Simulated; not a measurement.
# Si2Cu2O8, a composed functional: a self-consistent calculation at fixed positions

Program: an electronic-structure code (development build), plane waves with its own PAW datasets. The cell is a known structure type with other elements put in, at an estimated volume. It was generated, and needn't be a real material.

## Input

Lengths are in Å, energies in eV and positions fractional. Keys for the starting density, mixing and convergence are left out.

```yaml
crystal:
  lattice:
    - [-3.24493136, 3.24493136, 2.93628521]
    - [3.24493136, -3.24493136, 2.93628521]
    - [3.24493136, 3.24493136, -2.93628521]
  atoms:
    - { symbol: Si, position: [0.375, 0.625, 0.75], spin: 0.0 }
    - { symbol: Si, position: [0.625, 0.375, 0.25], spin: 0.0 }
    - { symbol: Cu, position: [0.875, 0.125, 0.75], spin: 1.0 }
    - { symbol: Cu, position: [0.125, 0.875, 0.25], spin: -1.0 }
    - { symbol: O, position: [0.2611, 0.1953, 0.0658], spin: 0.0 }
    - { symbol: O, position: [0.1953, 0.6295, 0.9342], spin: 0.0 }
    - { symbol: O, position: [0.6295, 0.1953, 0.4342], spin: 0.0 }
    - { symbol: O, position: [0.1953, 0.2611, 0.5658], spin: 0.0 }
    - { symbol: O, position: [0.7389, 0.8047, 0.9342], spin: 0.0 }
    - { symbol: O, position: [0.8047, 0.7389, 0.4342], spin: 0.0 }
    - { symbol: O, position: [0.3705, 0.8047, 0.5658], spin: 0.0 }
    - { symbol: O, position: [0.8047, 0.3705, 0.0658], spin: 0.0 }
kpoints:
  mp_grid: { grid: [4, 4, 4], shift: [0.0, 0.0, 0.0] }
magnetization:
  spin_polarized: true
scf:
  occupations: { method: fermi_dirac, width: 0.0202 }
hamiltonian:
  pseudopotentials: { kind: paw }
  xc:
    exchange: { pbe: { weight: 1.0, kappa: 0.765, mu: 0.2746 } }
    correlation: { pbe: 1.0 }
basis:
  ecutwfc: 420
```

## Result

- Free energy: -19143.2958 eV per cell, -1595.2746 eV per atom (its zero depends on the PAW datasets)
- Energy extrapolated to zero smearing: -19143.2879 eV per cell
- Valence electrons: 94
- k-points at the start of the run: 13
- Spin: collinear
- Total spin moment of the cell: about -6.0 μB

Electrons near each atom are the smooth valence density's integral over a sphere (radii in Å: Si 1.40, Cu 1.40, O 0.95). The spheres may overlap, only waves up to 11 Å⁻¹ are summed, and the values aren't ionic charges. The spin moments are the program's own, from other spheres that don't overlap.

| Atom | Electrons | Spin moment, μB |
|---|---|---|
| Si 1 | 7.83 | 0.00 |
| Si 2 | 7.83 | 0.00 |
| Cu 3 | 18.47 | -0.90 |
| Cu 4 | 18.47 | -0.90 |
| O 5 | 5.73 | -0.42 |
| O 6 | 5.73 | -0.42 |
| O 7 | 5.73 | -0.42 |
| O 8 | 5.73 | -0.42 |
| O 9 | 5.73 | -0.42 |
| O 10 | 5.73 | -0.42 |
| O 11 | 5.73 | -0.42 |
| O 12 | 5.73 | -0.42 |

Long-wave Fourier components of the smooth valence density, as its integral over the cell times exp(-iG·r), in electrons:

| h k l | d, Å | Re | Im |
|---|---|---|---|
| 1 0 -1 | 4.354 | 19.4 | 0.00 |
| 0 1 0 | 4.354 | 19.4 | 0.00 |
| 0 1 -1 | 4.354 | -19.4 | 0.00 |
| 1 0 0 | 4.354 | 19.4 | 0.00 |
| 1 -1 -1 | 3.245 | 37.8 | 0.00 |
| 1 -1 1 | 3.245 | -37.8 | 0.00 |
| 2 -1 0 | 2.602 | -8.28 | 0.00 |
| 2 -1 -1 | 2.602 | 8.28 | 0.00 |
| 0 1 1 | 2.602 | 8.28 | 0.00 |
| 0 1 -2 | 2.602 | -8.28 | 0.00 |
| 1 0 1 | 2.602 | -8.28 | 0.00 |
| 1 0 -2 | 2.602 | -8.28 | 0.00 |
| 1 -2 0 | 2.602 | -8.28 | 0.00 |
| 1 -2 1 | 2.602 | -8.28 | 0.00 |

This state isn't known to be the ground state.
